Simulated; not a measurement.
# Yb8Ni7, PBE: a self-consistent calculation at fixed positions

Program: an electronic-structure code (development build), plane waves with its own PAW datasets. The cell is a crystal's, with a point defect. It was generated, and needn't be a real material.

## Input

Lengths are in Å, energies in eV and positions fractional. Keys for the starting density, mixing and convergence are left out.

```yaml
crystal:
  lattice:
    - [6.424771, 0.10349, -0.007947]
    - [3.311902, 6.422554, 3.282801]
    - [-0.007947, 0.026517, 6.520514]
  atoms:
    - { symbol: Yb, position: [0.12652, 0.252754, 0.12725] }
    - { symbol: Yb, position: [0.603714, 0.257837, 0.131785] }
    - { symbol: Yb, position: [0.641001, 0.228277, 0.646926] }
    - { symbol: Yb, position: [0.361981, 0.740074, 0.391534] }
    - { symbol: Yb, position: [0.122186, 0.232707, 0.624832] }
    - { symbol: Yb, position: [0.904241, 0.723276, 0.383389] }
    - { symbol: Yb, position: [0.873902, 0.757172, 0.885006] }
    - { symbol: Yb, position: [0.388844, 0.750044, 0.883481] }
    - { symbol: Ni, position: [0.009089, 0.012867, 0.003094] }
    - { symbol: Ni, position: [0.487541, 0.999287, 0.98459] }
    - { symbol: Ni, position: [0.51026, 0.992241, 0.508007] }
    - { symbol: Ni, position: [0.250819, 0.490649, 0.260628] }
    - { symbol: Ni, position: [0.000828, 0.991174, 0.497173] }
    - { symbol: Ni, position: [0.729694, 0.508012, 0.256139] }
    - { symbol: Ni, position: [0.77539, 0.499926, 0.758369] }
kpoints:
  mp_grid: { grid: [3, 3, 3], shift: [0.0, 0.5, 0.0] }
magnetization:
  spin_polarized: false
scf:
  occupations: { method: fermi_dirac }
  lower_state_search: "off"
hamiltonian:
  pseudopotentials: { kind: paw }
  xc: pbe
basis:
  ecutwfc: 420
```

## Result

- Free energy: -151239.3253 eV per cell, -10082.6217 eV per atom (its zero depends on the PAW datasets)
- Energy extrapolated to zero smearing: -151238.7833 eV per cell
- Valence electrons: 318
- k-points at the start of the run: 14
- Spin: not polarised

Electrons near each atom are the smooth valence density's integral over a sphere (radii in Å: Yb 1.40, Ni 1.38). The spheres may overlap, only waves up to 11 Å⁻¹ are summed, and the values aren't ionic charges.

| Atom | Electrons |
|---|---|
| Yb 1 | 22.31 |
| Yb 2 | 22.25 |
| Yb 3 | 22.31 |
| Yb 4 | 22.28 |
| Yb 5 | 22.36 |
| Yb 6 | 22.28 |
| Yb 7 | 22.32 |
| Yb 8 | 22.35 |
| Ni 9 | 17.72 |
| Ni 10 | 17.72 |
| Ni 11 | 17.67 |
| Ni 12 | 17.78 |
| Ni 13 | 17.71 |
| Ni 14 | 17.70 |
| Ni 15 | 17.68 |

Long-wave Fourier components of the smooth valence density, as its integral over the cell times exp(-iG·r), in electrons:

| h k l | d, Å | Re | Im |
|---|---|---|---|
| 0 1 0 | 6.355 | 16.7 | 0.31 |
| 0 1 1 | 5.821 | 0.65 | 22.5 |
| 1 1 0 | 5.808 | -1.18 | -16.7 |
| 0 0 1 | 5.782 | -0.16 | -13.0 |
| 1 0 0 | 5.659 | 2.76 | 11.7 |
| 1 0 -1 | 4.582 | 16.1 | 1.85 |
| 1 1 1 | 4.569 | 15.4 | -8.38 |
| 1 2 1 | 3.762 | -10.1 | -5.61 |
| 1 1 -1 | 3.747 | -21.6 | -0.55 |
| 1 -1 -1 | 3.686 | -0.96 | 5.88 |
| 1 0 1 | 3.660 | -26.6 | 1.02 |
| 1 2 0 | 3.590 | 2.87 | 11.8 |
| 0 2 1 | 3.566 | -0.91 | -4.96 |
| 0 1 -1 | 3.539 | 0.92 | -27.9 |

This state isn't known to be the ground state.
